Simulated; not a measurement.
# Y4I2Si4Tl2, r2SCAN: a self-consistent calculation at fixed positions

Program: an electronic-structure code (development build), plane waves with its own PAW datasets. The cell is a known structure type with other elements put in, at an estimated volume. It was generated, and needn't be a real material.

## Input

Lengths are in Å, energies in eV and positions fractional. Keys for the starting density, mixing and convergence are left out.

```yaml
crystal:
  lattice:
    - [8.030147, 0.0, 0.0]
    - [0.0, 8.030147, 0.0]
    - [0.0, 0.0, 4.846617]
  atoms:
    - { symbol: "Y", position: [0.17653, 0.67653, 0.5] }
    - { symbol: "Y", position: [0.32347, 0.17653, 0.5] }
    - { symbol: "Y", position: [0.82347, 0.32347, 0.5] }
    - { symbol: "Y", position: [0.67653, 0.82347, 0.5] }
    - { symbol: I, position: [0.0, 0.0, 0.0] }
    - { symbol: I, position: [0.5, 0.5, 0.0] }
    - { symbol: Si, position: [0.62546, 0.12546, 0.0] }
    - { symbol: Si, position: [0.87454, 0.62546, 0.0] }
    - { symbol: Si, position: [0.37454, 0.87454, 0.0] }
    - { symbol: Si, position: [0.12546, 0.37454, 0.0] }
    - { symbol: Tl, position: [0.0, 0.0, 0.5] }
    - { symbol: Tl, position: [0.5, 0.5, 0.5] }
kpoints:
  mp_grid: { grid: [3, 3, 4], shift: [0.0, 0.0, 0.0] }
magnetization:
  spin_polarized: false
scf:
  occupations: { method: fermi_dirac }
  lower_state_search: "off"
hamiltonian:
  pseudopotentials: { kind: paw }
  xc: r2scan
basis:
  ecutwfc: 500
```

## Result

- Free energy: -55959.6704 eV per cell, -4663.3059 eV per atom (its zero depends on the PAW datasets)
- Energy extrapolated to zero smearing: -55959.5687 eV per cell
- Valence electrons: 120
- k-points at the start of the run: 9
- Spin: not polarised

Electrons near each atom are the smooth valence density's integral over a sphere (radii in Å: Y 1.40, I 1.40, Si 1.40, Tl 1.40). The spheres may overlap, only waves up to 11 Å⁻¹ are summed, and the values aren't ionic charges.

| Atom | Electrons |
|---|---|
| Y 1 | 8.74 |
| Y 2 | 8.74 |
| Y 3 | 8.74 |
| Y 4 | 8.74 |
| I 5 | 15.40 |
| I 6 | 15.40 |
| Si 7 | 2.94 |
| Si 8 | 2.94 |
| Si 9 | 2.94 |
| Si 10 | 2.94 |
| Tl 11 | 12.02 |
| Tl 12 | 12.02 |

Long-wave Fourier components of the smooth valence density, as its integral over the cell times exp(-iG·r), in electrons:

| h k l | d, Å | Re | Im |
|---|---|---|---|
| 1 1 0 | 5.678 | 37.6 | 0.00 |
| 1 -1 0 | 5.678 | 37.6 | 0.00 |
| 0 0 1 | 4.847 | -14.3 | 0.00 |
| 0 2 0 | 4.015 | 26.0 | 0.00 |
| 2 0 0 | 4.015 | 26.0 | 0.00 |
| 1 1 1 | 3.686 | 8.22 | 0.00 |
| 1 1 -1 | 3.686 | 8.22 | 0.00 |
| 1 -1 1 | 3.686 | 8.22 | 0.00 |
| 1 -1 -1 | 3.686 | 8.22 | 0.00 |
| 1 2 0 | 3.591 | -12.9 | 0.00 |
| 1 -2 0 | 3.591 | 12.9 | 0.00 |
| 2 1 0 | 3.591 | 12.9 | 0.00 |
| 2 -1 0 | 3.591 | -12.9 | 0.00 |
| 0 2 1 | 3.092 | 19.3 | 0.00 |

This state isn't known to be the ground state.
